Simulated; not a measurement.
# ICsCl2, PBE: a self-consistent calculation at fixed positions

Program: an electronic-structure code (development build), plane waves with its own PAW datasets. The cell matches entry 2106471 of the Crystallography Open Database, at 1.034 times its volume per atom.

## Input

Lengths are in Å, energies in eV and positions fractional. Keys for the starting density, mixing and convergence are left out.

```yaml
crystal:
  lattice:
    - [5.531075, 0.0, 0.0]
    - [1.830837, 5.219276, 0.0]
    - [1.830837, 1.297977, 5.055305]
  atoms:
    - { symbol: I, position: [0.5, 0.5, 0.5] }
    - { symbol: Cs, position: [0.0, 0.0, 0.0] }
    - { symbol: Cl, position: [0.2913, 0.2913, 0.2913] }
    - { symbol: Cl, position: [0.7087, 0.7087, 0.7087] }
kpoints:
  mp_grid: { grid: [4, 4, 4], shift: [0.5, 0.5, 0.5] }
magnetization:
  spin_polarized: false
scf:
  occupations: { method: methfessel_paxton, width: 0.0115 }
  lower_state_search: "off"
hamiltonian:
  pseudopotentials: { kind: paw }
  xc: pbe
basis:
  ecutwfc: 420
```

## Result

- Free energy: -15347.1631 eV per cell, -3836.7908 eV per atom (its zero depends on the PAW datasets)
- Energy extrapolated to zero smearing: -15347.1631 eV per cell
- Valence electrons: 40
- k-points at the start of the run: 10
- Spin: not polarised

Electrons near each atom are the smooth valence density's integral over a sphere (radii in Å: I 1.40, Cs 1.40, Cl 1.28). The spheres may overlap, only waves up to 11 Å⁻¹ are summed, and the values aren't ionic charges.

| Atom | Electrons |
|---|---|
| I 1 | 14.98 |
| Cs 2 | 6.67 |
| Cl 3 | 6.17 |
| Cl 4 | 6.17 |

Long-wave Fourier components of the smooth valence density, as its integral over the cell times exp(-iG·r), in electrons:

| h k l | d, Å | Re | Im |
|---|---|---|---|
| 0 1 0 | 5.055 | -10.8 | 0.00 |
| 1 0 0 | 5.055 | -10.8 | 0.00 |
| 0 0 1 | 5.055 | -10.8 | 0.00 |
| 0 1 1 | 4.124 | 8.82 | 0.00 |
| 1 0 1 | 4.124 | 8.82 | 0.00 |
| 1 1 0 | 4.124 | 8.82 | 0.00 |
| 1 1 1 | 4.117 | -0.89 | 0.00 |
| 1 -1 0 | 3.199 | 21.4 | 0.00 |
| 0 1 -1 | 3.199 | 21.4 | 0.00 |
| 1 0 -1 | 3.199 | 21.4 | 0.00 |
| 1 -1 1 | 2.703 | -8.15 | 0.00 |
| 1 -1 -1 | 2.703 | -8.15 | 0.00 |
| 1 1 -1 | 2.703 | -8.15 | 0.00 |
| 2 1 1 | 2.697 | 14.7 | 0.00 |

This state isn't known to be the ground state.
